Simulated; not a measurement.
# Cd2S6P2, PBE: a self-consistent calculation at fixed positions

Program: an electronic-structure code (development build), plane waves with its own PAW datasets. The cell is a crystal's, with a point defect. It was generated, and needn't be a real material.

## Input

Lengths are in Å, energies in eV and positions fractional. Keys for the starting density, mixing and convergence are left out.

```yaml
crystal:
  lattice:
    - [2.895118, 5.450204, 0.044944]
    - [-3.36004, 5.718627, 0.01903]
    - [-3.178017, 2.034234, 6.514124]
  atoms:
    - { symbol: Cd, position: [0.340084, 0.317189, 0.986957] }
    - { symbol: S, position: [0.646583, 0.672042, 0.01603] }
    - { symbol: P, position: [0.088993, 0.837307, 0.200504] }
    - { symbol: P, position: [0.96413, 0.099048, 0.805301] }
    - { symbol: Cd, position: [0.790398, 0.135255, 0.262973] }
    - { symbol: S, position: [0.090891, 0.536592, 0.232395] }
    - { symbol: S, position: [0.39643, 0.820686, 0.272162] }
    - { symbol: S, position: [0.238831, 0.8722, 0.717287] }
    - { symbol: S, position: [0.924645, 0.468059, 0.758103] }
    - { symbol: S, position: [0.597296, 0.170256, 0.720345] }
kpoints:
  mp_grid: { grid: [4, 4, 3], shift: [0.5, 0.5, 0.0] }
magnetization:
  spin_polarized: false
scf:
  occupations: { method: gaussian, width: 0.1361 }
  lower_state_search: "off"
hamiltonian:
  pseudopotentials: { kind: paw }
  xc: pbe
basis:
  ecutwfc: 420
```

## Result

- Free energy: -23430.1686 eV per cell, -2343.0169 eV per atom (its zero depends on the PAW datasets)
- Energy extrapolated to zero smearing: -23430.1456 eV per cell
- Valence electrons: 86
- k-points at the start of the run: 24
- Spin: not polarised

Electrons near each atom are the smooth valence density's integral over a sphere (radii in Å: Cd 1.40, S 1.32, P 1.39). The spheres may overlap, only waves up to 11 Å⁻¹ are summed, and the values aren't ionic charges.

| Atom | Electrons |
|---|---|
| Cd 1 | 18.64 |
| S 2 | 5.00 |
| P 3 | 5.84 |
| P 4 | 5.19 |
| Cd 5 | 18.90 |
| S 6 | 5.54 |
| S 7 | 5.46 |
| S 8 | 5.46 |
| S 9 | 5.25 |
| S 10 | 5.27 |

Long-wave Fourier components of the smooth valence density, as its integral over the cell times exp(-iG·r), in electrons:

| h k l | d, Å | Re | Im |
|---|---|---|---|
| 0 0 1 | 6.516 | 22.2 | -12.1 |
| 0 1 1 | 5.425 | -10.2 | -18.4 |
| 1 1 0 | 5.339 | 8.56 | 15.8 |
| 1 0 0 | 5.093 | -0.51 | -0.39 |
| 0 1 0 | 4.896 | 4.93 | -19.9 |
| 1 1 1 | 4.864 | -2.99 | -3.00 |
| 1 0 -1 | 4.604 | -18.4 | -7.57 |
| 0 1 2 | 3.692 | -12.6 | -2.00 |
| 1 1 -1 | 3.651 | -17.7 | 21.4 |
| 1 0 1 | 3.603 | 2.41 | -14.4 |
| 1 2 1 | 3.316 | 6.14 | -5.70 |
| 0 0 2 | 3.258 | -14.2 | 2.15 |
| 1 1 2 | 3.218 | -23.4 | 4.48 |
| 0 1 -1 | 3.218 | -5.88 | -2.62 |

This state isn't known to be the ground state.
